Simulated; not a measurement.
# Sr2SbMnO6, r2SCAN: a self-consistent calculation at fixed positions

Program: an electronic-structure code (development build), plane waves with its own PAW datasets. The cell is disordered. It was generated, and needn't be a real material.

## Input

Lengths are in Å, energies in eV and positions fractional. Keys for the starting density, mixing and convergence are left out.

```yaml
crystal:
  lattice:
    - [4.285136, -0.780105, -0.061418]
    - [3.047937, 4.724246, -0.53556]
    - [-0.629127, 0.197513, 5.543687]
  atoms:
    - { symbol: Sr, position: [0.503812, 0.025897, 0.630992] }
    - { symbol: Sr, position: [0.784505, 0.374241, 0.369926] }
    - { symbol: Sb, position: [0.841283, 0.857654, 0.18816] }
    - { symbol: Mn, position: [0.182713, 0.655978, 0.600009] }
    - { symbol: O, position: [0.90986, 0.507046, 0.984047] }
    - { symbol: O, position: [0.255697, 0.246532, 0.006296] }
    - { symbol: O, position: [0.375273, 0.72251, 0.152552] }
    - { symbol: O, position: [0.189963, 0.031273, 0.146003] }
    - { symbol: O, position: [0.095129, 0.96657, 0.858296] }
    - { symbol: O, position: [0.858586, 0.266273, 0.805723] }
kpoints:
  mp_grid: { grid: [5, 4, 3], shift: [0.0, 0.0, 0.0] }
magnetization:
  spin_polarized: false
scf:
  occupations: { method: fermi_dirac, width: 0.0875 }
  lower_state_search: "off"
hamiltonian:
  pseudopotentials: { kind: paw }
  xc: r2scan
basis:
  ecutwfc: 500
```

## Result

- Free energy: -20901.1799 eV per cell, -2090.1180 eV per atom (its zero depends on the PAW datasets)
- Energy extrapolated to zero smearing: -20901.1237 eV per cell
- Valence electrons: 86
- k-points at the start of the run: 31
- Spin: not polarised

Electrons near each atom are the smooth valence density's integral over a sphere (radii in Å: Sr 1.40, Sb 1.40, Mn 1.40, O 0.95). The spheres may overlap, only waves up to 11 Å⁻¹ are summed, and the values aren't ionic charges.

| Atom | Electrons |
|---|---|
| Sr 1 | 8.29 |
| Sr 2 | 8.32 |
| Sb 3 | 13.40 |
| Mn 4 | 14.42 |
| O 5 | 5.61 |
| O 6 | 5.56 |
| O 7 | 5.65 |
| O 8 | 5.73 |
| O 9 | 5.66 |
| O 10 | 5.59 |

Long-wave Fourier components of the smooth valence density, as the integral over the cell of the density times exp(-iG·r), in electrons:

| h k l | d, Å | Re | Im |
|---|---|---|---|
| 0 0 1 | 5.516 | 6.21 | -2.77 |
| 0 1 0 | 5.201 | 6.15 | 8.81 |
| 1 0 0 | 4.008 | 15.5 | -5.00 |
| 1 1 0 | 3.968 | 4.08 | 0.89 |
| 0 1 -1 | 3.949 | 0.83 | -2.15 |
| 0 1 1 | 3.638 | 13.1 | -7.80 |
| 1 1 -1 | 3.483 | -4.40 | -13.5 |
| 1 0 -1 | 3.392 | -2.23 | -0.03 |
| 1 0 1 | 3.111 | 15.2 | 1.57 |
| 1 1 1 | 3.011 | -7.96 | -7.09 |
| 0 0 2 | 2.758 | -1.77 | -15.9 |
| 1 -1 0 | 2.723 | -9.13 | -3.77 |
| 1 2 0 | 2.685 | -18.8 | 7.00 |
| 0 2 0 | 2.600 | -2.16 | 0.46 |

This state isn't known to be the ground state. Spin polarisation was switched off, and a magnetic state may lie much lower.
